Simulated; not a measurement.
# S2O8H4, PBE: a self-consistent calculation at fixed positions

Program: an electronic-structure code (development build), plane waves with its own PAW datasets. The cell is a slab in vacuum. It was generated, and needn't be a real material.

## Input

Lengths are in Å, energies in eV and positions fractional. Keys for the starting density, mixing and convergence are left out.

```yaml
crystal:
  lattice:
    - [8.478907, 0.0, 0.0]
    - [1.27568, 4.618636, 0.0]
    - [0.0, 0.0, 20.58685674]
  atoms:
    - { symbol: S, position: [0.69176, 0.610165, 0.58711521] }
    - { symbol: S, position: [0.220467, 0.711572, 0.48632298] }
    - { symbol: O, position: [0.775949, 0.424222, 0.53663146] }
    - { symbol: O, position: [0.667205, 0.990199, 0.43515404] }
    - { symbol: O, position: [0.132796, 0.903382, 0.53415037] }
    - { symbol: O, position: [0.309425, 0.83131, 0.43580244] }
    - { symbol: O, position: [0.881715, 0.237103, 0.41813187] }
    - { symbol: O, position: [0.55949, 0.877241, 0.55446865] }
    - { symbol: O, position: [0.092519, 0.578234, 0.45560719] }
    - { symbol: O, position: [0.348522, 0.443497, 0.51833917] }
    - { symbol: H, position: [0.840747, 0.33234, 0.45784017] }
    - { symbol: H, position: [0.600448, 0.940875, 0.51334165] }
    - { symbol: H, position: [0.133153, 0.489877, 0.41288479] }
    - { symbol: H, position: [0.308043, 0.376914, 0.55936664] }
kpoints:
  mp_grid: { grid: [3, 4, 1], shift: [0.0, 0.0, 0.0] }
magnetization:
  spin_polarized: false
scf:
  occupations: { method: gaussian, width: 0.0199 }
  lower_state_search: "off"
hamiltonian:
  pseudopotentials: { kind: paw }
  xc: pbe
efield:
  axis: 3
  dipole_correction: true
basis:
  ecutwfc: 420
```

## Result

- Free energy: -6393.2912 eV per cell, -456.6637 eV per atom (its zero depends on the PAW datasets)
- Energy extrapolated to zero smearing: -6393.2883 eV per cell
- Valence electrons: 64
- k-points at the start of the run: 7
- Spin: not polarised

Electrons near each atom are the smooth valence density's integral over a sphere (radii in Å: S 1.32, O 0.95, H 0.66). The spheres may overlap, only waves up to 11 Å⁻¹ are summed, and the values aren't ionic charges.

| Atom | Electrons |
|---|---|
| S 1 | 7.12 |
| S 2 | 9.70 |
| O 3 | 5.86 |
| O 4 | 5.13 |
| O 5 | 5.97 |
| O 6 | 5.83 |
| O 7 | 5.50 |
| O 8 | 5.90 |
| O 9 | 6.01 |
| O 10 | 5.96 |
| H 11 | 1.10 |
| H 12 | 0.96 |
| H 13 | 0.94 |
| H 14 | 0.96 |

Long-wave Fourier components of the smooth valence density, as its integral over the cell times exp(-iG·r), in electrons:

| h k l | d, Å | Re | Im |
|---|---|---|---|
| 0 0 1 | 20.587 | -59.6 | -1.93 |
| 0 0 2 | 10.293 | 47.6 | 3.32 |
| 1 0 0 | 8.173 | -0.64 | -1.19 |
| 1 0 1 | 7.596 | -1.72 | -1.82 |
| 1 0 -1 | 7.596 | 2.81 | 6.36 |
| 0 0 3 | 6.862 | -31.2 | -3.65 |
| 1 0 2 | 6.401 | 3.62 | 2.10 |
| 1 0 -2 | 6.401 | -4.18 | -12.1 |
| 1 0 3 | 5.255 | -4.64 | -0.20 |
| 1 0 -3 | 5.255 | 4.52 | 16.6 |
| 0 0 4 | 5.147 | 14.3 | 2.54 |
| 0 1 0 | 4.619 | -2.39 | 10.1 |
| 1 1 0 | 4.577 | 6.54 | -3.44 |
| 0 1 1 | 4.507 | 0.39 | -12.2 |

This state isn't known to be the ground state.
